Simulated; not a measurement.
# Pb4O2I2Mn2, a composed functional: a self-consistent calculation at fixed positions

Program: an electronic-structure code (development build), plane waves with its own PAW datasets. The cell is a known structure type with other elements put in, at an estimated volume. It was generated, and needn't be a real material.

## Input

Lengths are in Å, energies in eV and positions fractional. Keys for the starting density, mixing and convergence are left out.

```yaml
crystal:
  lattice:
    - [-6.150094, 0.0, 0.0]
    - [0.0, -6.150094, 0.0]
    - [0.0, 3.075047, 6.741349]
  atoms:
    - { symbol: Pb, position: [0.7771, 0.89635, 0.2927] }
    - { symbol: Pb, position: [0.2229, 0.39635, 0.2927] }
    - { symbol: Pb, position: [0.7771, 0.60365, 0.7073] }
    - { symbol: Pb, position: [0.2229, 0.10365, 0.7073] }
    - { symbol: O, position: [0.0, 0.25, 0.5] }
    - { symbol: O, position: [0.0, 0.75, 0.5] }
    - { symbol: I, position: [0.5, 0.25, 0.5] }
    - { symbol: I, position: [0.5, 0.75, 0.5] }
    - { symbol: Mn, position: [0.7742, 0.25, 0.0] }
    - { symbol: Mn, position: [0.2258, 0.75, 0.0] }
kpoints:
  mp_grid: { grid: [3, 3, 3], shift: [0.0, 0.0, 0.5] }
magnetization:
  spin_polarized: false
scf:
  occupations: { method: fermi_dirac }
  lower_state_search: "off"
hamiltonian:
  pseudopotentials: { kind: paw }
  xc:
    exchange: { pbe: { weight: 1.0, kappa: 0.827, mu: 0.219 } }
    correlation: lda
basis:
  ecutwfc: 420
```

## Result

- Free energy: -72143.4691 eV per cell, -7214.3469 eV per atom (its zero depends on the PAW datasets)
- Energy extrapolated to zero smearing: -72142.9341 eV per cell
- Valence electrons: 132
- k-points at the start of the run: 8
- Spin: not polarised

Electrons near each atom are the smooth valence density's integral over a sphere (radii in Å: Pb 1.40, O 0.95, I 1.40, Mn 1.40). The spheres may overlap, only waves up to 11 Å⁻¹ are summed, and the values aren't ionic charges.

| Atom | Electrons |
|---|---|
| Pb 1 | 12.08 |
| Pb 2 | 12.08 |
| Pb 3 | 12.08 |
| Pb 4 | 12.08 |
| O 5 | 5.57 |
| O 6 | 5.57 |
| I 7 | 15.55 |
| I 8 | 15.55 |
| Mn 9 | 13.86 |
| Mn 10 | 13.86 |

Long-wave Fourier components of the smooth valence density, as its integral over the cell times exp(-iG·r), in electrons:

| h k l | d, Å | Re | Im |
|---|---|---|---|
| 0 0 1 | 6.741 | -26.8 | 0.00 |
| 1 0 0 | 6.150 | -5.90 | 0.00 |
| 1 0 1 | 4.543 | 17.6 | 0.00 |
| 1 0 -1 | 4.543 | 17.6 | 0.00 |
| 1 1 0 | 4.139 | 0.69 | 0.00 |
| 1 1 -1 | 4.139 | 0.69 | 0.00 |
| 1 -1 0 | 4.139 | -0.69 | 0.00 |
| 1 -1 1 | 4.139 | -0.69 | 0.00 |
| 0 0 2 | 3.371 | 25.5 | 0.00 |
| 1 1 1 | 3.125 | 49.6 | 0.00 |
| 1 1 -2 | 3.125 | 49.6 | 0.00 |
| 1 -1 2 | 3.125 | -49.6 | 0.00 |
| 1 -1 -1 | 3.125 | -49.6 | 0.00 |
| 0 2 -1 | 3.075 | -21.8 | 0.00 |

This state isn't known to be the ground state.
